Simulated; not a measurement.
# Fe6O12Ag6, PBE +U: a self-consistent calculation at fixed positions

Program: an electronic-structure code (development build), plane waves with its own PAW datasets. The cell is a slab in vacuum. It was generated, and needn't be a real material.

## Input

Lengths are in Å, energies in eV and positions fractional. Keys for the starting density, mixing and convergence are left out.

```yaml
crystal:
  lattice:
    - [12.476566, 0.0, 0.0]
    - [-0.32928, -2.994791, 0.0]
    - [0.0, 0.0, 22.607277]
  atoms:
    - { symbol: Fe, position: [0.960638, 0.435495, 0.095632], spin: 4.0 }
    - { symbol: Fe, position: [0.912121, 0.912113, 0.202024], spin: -4.0 }
    - { symbol: Fe, position: [0.866129, 0.407032, 0.308498], spin: 4.0 }
    - { symbol: Fe, position: [0.481082, 0.168196, 0.040772], spin: -4.0 }
    - { symbol: Fe, position: [0.434343, 0.678698, 0.150067], spin: 4.0 }
    - { symbol: Fe, position: [0.392044, 0.161061, 0.258488], spin: -4.0 }
    - { symbol: O, position: [0.074908, 0.47578, 0.032743] }
    - { symbol: O, position: [0.015453, 0.96901, 0.13735] }
    - { symbol: O, position: [0.981894, 0.474607, 0.24607] }
    - { symbol: O, position: [0.579129, 0.737506, 0.011128] }
    - { symbol: O, position: [0.528936, 0.221763, 0.122385] }
    - { symbol: O, position: [0.486833, 0.712784, 0.230565] }
    - { symbol: O, position: [0.383106, 0.616837, 0.067074] }
    - { symbol: O, position: [0.343049, 0.123311, 0.175384] }
    - { symbol: O, position: [0.293386, 0.628239, 0.28301] }
    - { symbol: O, position: [0.893131, 0.879945, 0.046436] }
    - { symbol: O, position: [0.844845, 0.372915, 0.15824] }
    - { symbol: O, position: [0.799198, 0.890788, 0.266003] }
    - { symbol: Ag, position: [0.229757, 0.573518, 0.047358] }
    - { symbol: Ag, position: [0.183853, 0.066999, 0.157263] }
    - { symbol: Ag, position: [0.135705, 0.525016, 0.263605] }
    - { symbol: Ag, position: [0.741317, 0.80599, 0.033279] }
    - { symbol: Ag, position: [0.690551, 0.303966, 0.138715] }
    - { symbol: Ag, position: [0.649856, 0.794024, 0.248148] }
kpoints:
  mp_grid: { grid: [2, 6, 1], shift: [0.0, 0.5, 0.0] }
magnetization:
  spin_polarized: true
scf:
  occupations: { method: fermi_dirac }
hamiltonian:
  pseudopotentials: { kind: paw }
  xc: pbe
  hubbard:
    sites: [{ species: Fe, l: d, u_eff: 4.84 }]
    projectors: all-electron-ortho-atomic
basis:
  ecutwfc: 420
```

## Result

- Free energy: -79206.0053 eV per cell, -3300.2502 eV per atom (its zero depends on the PAW datasets)
- Energy extrapolated to zero smearing: -79205.9243 eV per cell
- Valence electrons: 282
- k-points at the start of the run: 6
- Spin: collinear

Electrons near each atom are the smooth valence density's integral over a sphere (radii in Å: Fe 1.40, O 0.95, Ag 1.40). The spheres may overlap, only waves up to 11 Å⁻¹ are summed, and the values aren't ionic charges. The spin moments are the program's own, from other spheres that don't overlap.

| Atom | Electrons | Spin moment, μB |
|---|---|---|
| Fe 1 | 16.09 | 3.69 |
| Fe 2 | 16.10 | -3.83 |
| Fe 3 | 15.48 | 3.21 |
| Fe 4 | 15.63 | -3.77 |
| Fe 5 | 16.15 | 3.83 |
| Fe 6 | 15.66 | -3.80 |
| O 7 | 5.48 | -0.39 |
| O 8 | 5.81 | 0.01 |
| O 9 | 5.79 | -0.09 |
| O 10 | 5.61 | -0.27 |
| O 11 | 5.77 | 0.03 |
| O 12 | 5.77 | -0.06 |
| O 13 | 5.78 | -0.06 |
| O 14 | 5.79 | 0.03 |
| O 15 | 5.65 | -0.26 |
| O 16 | 5.64 | 0.01 |
| O 17 | 5.80 | -0.13 |
| O 18 | 5.81 | 0.05 |
| Ag 19 | 18.35 | -0.09 |
| Ag 20 | 18.18 | -0.01 |
| Ag 21 | 18.33 | -0.01 |
| Ag 22 | 18.29 | -0.06 |
| Ag 23 | 18.33 | -0.02 |
| Ag 24 | 18.37 | 0.00 |

Long-wave Fourier components of the smooth valence density, as its integral over the cell times exp(-iG·r), in electrons:

| h k l | d, Å | Re | Im |
|---|---|---|---|
| 0 0 1 | 22.607 | 130 | -197 |
| 1 0 0 | 12.402 | 0.97 | 7.57 |
| 0 0 2 | 11.304 | -49.4 | -114 |
| 1 0 1 | 10.873 | -6.72 | -5.11 |
| 1 0 -1 | 10.873 | -13.3 | 8.59 |
| 1 0 2 | 8.354 | -15.3 | 7.66 |
| 1 0 -2 | 8.354 | -8.53 | -4.44 |
| 0 0 3 | 7.536 | -8.11 | -0.42 |
| 1 0 3 | 6.440 | -0.58 | 9.37 |
| 1 0 -3 | 6.440 | -0.03 | 4.18 |
| 2 0 0 | 6.201 | -4.24 | 15.9 |
| 2 0 1 | 5.980 | 17.9 | -1.20 |
| 2 0 -1 | 5.980 | -15.2 | -4.16 |
| 0 0 4 | 5.652 | 42.2 | -40.6 |

This state isn't known to be the ground state.
